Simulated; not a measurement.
# Ge2Dy4Au4, r2SCAN: a self-consistent calculation at fixed positions

Program: an electronic-structure code (development build), plane waves with its own PAW datasets. The cell is a known structure type with other elements put in, at an estimated volume. It was generated, and needn't be a real material.

## Input

Lengths are in Å, energies in eV and positions fractional. Keys for the starting density, mixing and convergence are left out.

```yaml
crystal:
  lattice:
    - [7.699771, 0.0, 0.0]
    - [0.0, 7.699771, 0.0]
    - [0.0, 0.0, 3.671655]
  atoms:
    - { symbol: Ge, position: [0.0, 0.0, 0.0] }
    - { symbol: Ge, position: [0.5, 0.5, 0.0] }
    - { symbol: Dy, position: [0.1703, 0.6703, 0.5] }
    - { symbol: Dy, position: [0.3297, 0.1703, 0.5] }
    - { symbol: Dy, position: [0.8297, 0.3297, 0.5] }
    - { symbol: Dy, position: [0.6703, 0.8297, 0.5] }
    - { symbol: Au, position: [0.3717, 0.8717, 0.0] }
    - { symbol: Au, position: [0.1283, 0.3717, 0.0] }
    - { symbol: Au, position: [0.6283, 0.1283, 0.0] }
    - { symbol: Au, position: [0.8717, 0.6283, 0.0] }
kpoints:
  mp_grid: { grid: [3, 3, 5], shift: [0.5, 0.5, 0.0] }
magnetization:
  spin_polarized: false
scf:
  occupations: { method: fermi_dirac }
  lower_state_search: standard
hamiltonian:
  pseudopotentials: { kind: paw }
  xc: r2scan
basis:
  ecutwfc: 500
```

## Result

- Free energy: -103721.0432 eV per cell, -10372.1043 eV per atom (its zero depends on the PAW datasets)
- Energy extrapolated to zero smearing: -103720.4288 eV per cell
- Valence electrons: 184
- k-points at the start of the run: 9
- Spin: not polarised

Electrons near each atom are the smooth valence density's integral over a sphere (radii in Å: Ge 1.40, Dy 1.40, Au 1.40). The spheres may overlap, only waves up to 11 Å⁻¹ are summed, and the values aren't ionic charges.

| Atom | Electrons |
|---|---|
| Ge 1 | 12.72 |
| Ge 2 | 12.72 |
| Dy 3 | 17.89 |
| Dy 4 | 17.89 |
| Dy 5 | 17.89 |
| Dy 6 | 17.89 |
| Au 7 | 18.06 |
| Au 8 | 18.06 |
| Au 9 | 18.06 |
| Au 10 | 18.06 |

Long-wave Fourier components of the smooth valence density, as its integral over the cell times exp(-iG·r), in electrons:

| h k l | d, Å | Re | Im |
|---|---|---|---|
| 1 1 0 | 5.445 | -22.2 | 0.00 |
| 1 -1 0 | 5.445 | -22.2 | 0.00 |
| 0 2 0 | 3.850 | -12.0 | 0.00 |
| 2 0 0 | 3.850 | -12.0 | 0.00 |
| 0 0 1 | 3.672 | 18.8 | 0.00 |
| 1 2 0 | 3.443 | -3.03 | 0.00 |
| 1 -2 0 | 3.443 | 3.03 | 0.00 |
| 2 1 0 | 3.443 | 3.03 | 0.00 |
| 2 -1 0 | 3.443 | -3.03 | 0.00 |
| 1 1 1 | 3.044 | 8.46 | 0.00 |
| 1 1 -1 | 3.044 | 8.46 | 0.00 |
| 1 -1 1 | 3.044 | 8.46 | 0.00 |
| 1 -1 -1 | 3.044 | 8.46 | 0.00 |
| 2 2 0 | 2.722 | 32.0 | 0.00 |

This state isn't known to be the ground state.
